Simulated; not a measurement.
# Co3TbGa2, r2SCAN: a self-consistent calculation at fixed positions

Program: an electronic-structure code (development build), plane waves with its own PAW datasets. The cell is strained, with displaced atoms. It was generated, and needn't be a real material.

## Input

Lengths are in Å, energies in eV and positions fractional. Keys for the starting density, mixing and convergence are left out.

```yaml
crystal:
  lattice:
    - [4.351856, 7.348762, 0.070415]
    - [-4.30847, 7.323713, 0.126451]
    - [-0.025834, 0.0524, 4.002134]
  atoms:
    - { symbol: Co, position: [0.485383, 0.474011, 0.511062] }
    - { symbol: Co, position: [0.493795, 0.005695, 0.527085] }
    - { symbol: Co, position: [0.007565, 0.500774, 0.524905] }
    - { symbol: Tb, position: [0.983445, 0.011229, 0.041889] }
    - { symbol: Ga, position: [0.336364, 0.338554, 0.965318] }
    - { symbol: Ga, position: [0.678645, 0.667595, 0.952126] }
kpoints:
  mp_grid: { grid: [3, 3, 5], shift: [0.0, 0.5, 0.0] }
magnetization:
  spin_polarized: true
scf:
  occupations: { method: gaussian, width: 0.0284 }
hamiltonian:
  pseudopotentials: { kind: paw }
  xc: r2scan
basis:
  ecutwfc: 500
```

## Result

- Free energy: -32920.7943 eV per cell, -5486.7991 eV per atom (its zero depends on the PAW datasets)
- Energy extrapolated to zero smearing: -32920.7919 eV per cell
- Valence electrons: 96
- k-points at the start of the run: 23
- Spin: collinear
- Total spin moment of the cell: about 0.8 μB

Electrons near each atom are the smooth valence density's integral over a sphere (radii in Å: Co 1.39, Tb 1.40, Ga 1.40). The spheres may overlap, only waves up to 11 Å⁻¹ are summed, and the values aren't ionic charges. The spin moments are the program's own, from other spheres that don't overlap.

| Atom | Electrons | Spin moment, μB |
|---|---|---|
| Co 1 | 15.76 | 2.16 |
| Co 2 | 15.73 | 2.22 |
| Co 3 | 15.73 | 2.21 |
| Tb 4 | 16.55 | -5.56 |
| Ga 5 | 11.61 | -0.04 |
| Ga 6 | 11.51 | -0.04 |

Long-wave Fourier components of the smooth valence density, as its integral over the cell times exp(-iG·r), in electrons:

| h k l | d, Å | Re | Im |
|---|---|---|---|
| 1 0 0 | 7.477 | -10.6 | -0.55 |
| 0 1 0 | 7.437 | -11.3 | -4.08 |
| 1 1 0 | 7.334 | -12.0 | 6.24 |
| 1 -1 0 | 4.330 | 20.9 | 0.41 |
| 2 1 0 | 4.269 | 21.7 | -3.30 |
| 1 2 0 | 4.247 | 22.1 | -8.56 |
| 0 0 1 | 4.001 | -8.80 | 7.44 |
| 2 0 0 | 3.739 | 43.1 | 6.10 |
| 0 2 0 | 3.719 | 44.1 | 1.80 |
| 2 2 0 | 3.667 | 43.0 | 7.52 |
| 0 1 1 | 3.560 | 15.1 | -4.91 |
| 1 1 1 | 3.552 | 16.4 | -12.3 |
| 1 0 1 | 3.531 | 16.3 | -2.90 |
| 1 0 -1 | 3.524 | 16.6 | 10.6 |

This state isn't known to be the ground state. An open f shell has many self-consistent states, and a run often ends in a higher one.
